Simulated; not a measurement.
# O8Re4Ca2, PBE: a self-consistent calculation at fixed positions

Program: an electronic-structure code (development build), plane waves with its own PAW datasets. The cell is disordered. It was generated, and needn't be a real material.

## Input

Lengths are in Å, energies in eV and positions fractional. Keys for the starting density, mixing and convergence are left out.

```yaml
crystal:
  lattice:
    - [4.62051, -0.924835, 1.729706]
    - [-0.145962, 5.606741, -0.073213]
    - [-0.151716, 1.271314, 5.671102]
  atoms:
    - { symbol: O, position: [0.601961, 0.241303, 0.272199] }
    - { symbol: O, position: [0.836356, 0.229772, 0.706175] }
    - { symbol: O, position: [0.665924, 0.005784, 0.625971] }
    - { symbol: O, position: [0.75239, 0.521551, 0.088953] }
    - { symbol: Re, position: [0.110119, 0.017186, 0.609705] }
    - { symbol: Re, position: [0.062789, 0.259362, 0.197001] }
    - { symbol: Ca, position: [0.167203, 0.597995, 0.457933] }
    - { symbol: Ca, position: [0.511229, 0.440389, 0.750941] }
    - { symbol: O, position: [0.501001, 0.952313, 0.436236] }
    - { symbol: O, position: [0.803221, 0.813837, 0.481836] }
    - { symbol: O, position: [0.421204, 0.610751, 0.068448] }
    - { symbol: O, position: [0.846992, 0.329011, 0.939584] }
    - { symbol: Re, position: [0.263761, 0.927578, 5.0e-05] }
    - { symbol: Re, position: [0.728445, 0.909696, 0.094017] }
kpoints:
  mp_grid: { grid: [4, 4, 4], shift: [0.0, 0.0, 0.5] }
magnetization:
  spin_polarized: false
scf:
  occupations: { method: fermi_dirac }
  lower_state_search: "off"
hamiltonian:
  pseudopotentials: { kind: paw }
  xc: pbe
basis:
  ecutwfc: 420
```

## Result

- Free energy: -51611.6081 eV per cell, -3686.5434 eV per atom (its zero depends on the PAW datasets)
- Energy extrapolated to zero smearing: -51611.4595 eV per cell
- Valence electrons: 128
- k-points at the start of the run: 32
- Spin: not polarised

Electrons near each atom are the smooth valence density's integral over a sphere (radii in Å: O 0.95, Re 1.40, Ca 1.40). The spheres may overlap, only waves up to 11 Å⁻¹ are summed, and the values aren't ionic charges.

| Atom | Electrons |
|---|---|
| O 1 | 5.68 |
| O 2 | 5.83 |
| O 3 | 5.72 |
| O 4 | 5.68 |
| Re 5 | 14.05 |
| Re 6 | 13.92 |
| Ca 7 | 9.10 |
| Ca 8 | 8.95 |
| O 9 | 5.85 |
| O 10 | 5.72 |
| O 11 | 5.77 |
| O 12 | 5.79 |
| Re 13 | 13.97 |
| Re 14 | 14.03 |

Long-wave Fourier components of the smooth valence density, as its integral over the cell times exp(-iG·r), in electrons:

| h k l | d, Å | Re | Im |
|---|---|---|---|
| 0 0 1 | 5.369 | 7.47 | -6.81 |
| 0 1 0 | 5.260 | 20.1 | -4.78 |
| 1 0 0 | 4.630 | 4.02 | 6.03 |
| 0 1 1 | 4.431 | -3.70 | 0.98 |
| 1 0 1 | 4.273 | -4.93 | 2.48 |
| 1 -1 0 | 4.104 | -0.46 | 9.90 |
| 1 -1 1 | 3.383 | 9.79 | 2.19 |
| 0 1 -1 | 3.320 | -7.97 | -3.88 |
| 1 1 1 | 3.254 | 5.98 | -1.40 |
| 1 -1 -1 | 3.151 | -9.88 | -3.87 |
| 1 1 0 | 3.068 | 8.20 | -9.38 |
| 1 0 -1 | 3.044 | -4.20 | 4.15 |
| 1 0 2 | 2.750 | 7.80 | -12.2 |
| 0 1 2 | 2.721 | 9.06 | 14.5 |

This state isn't known to be the ground state.
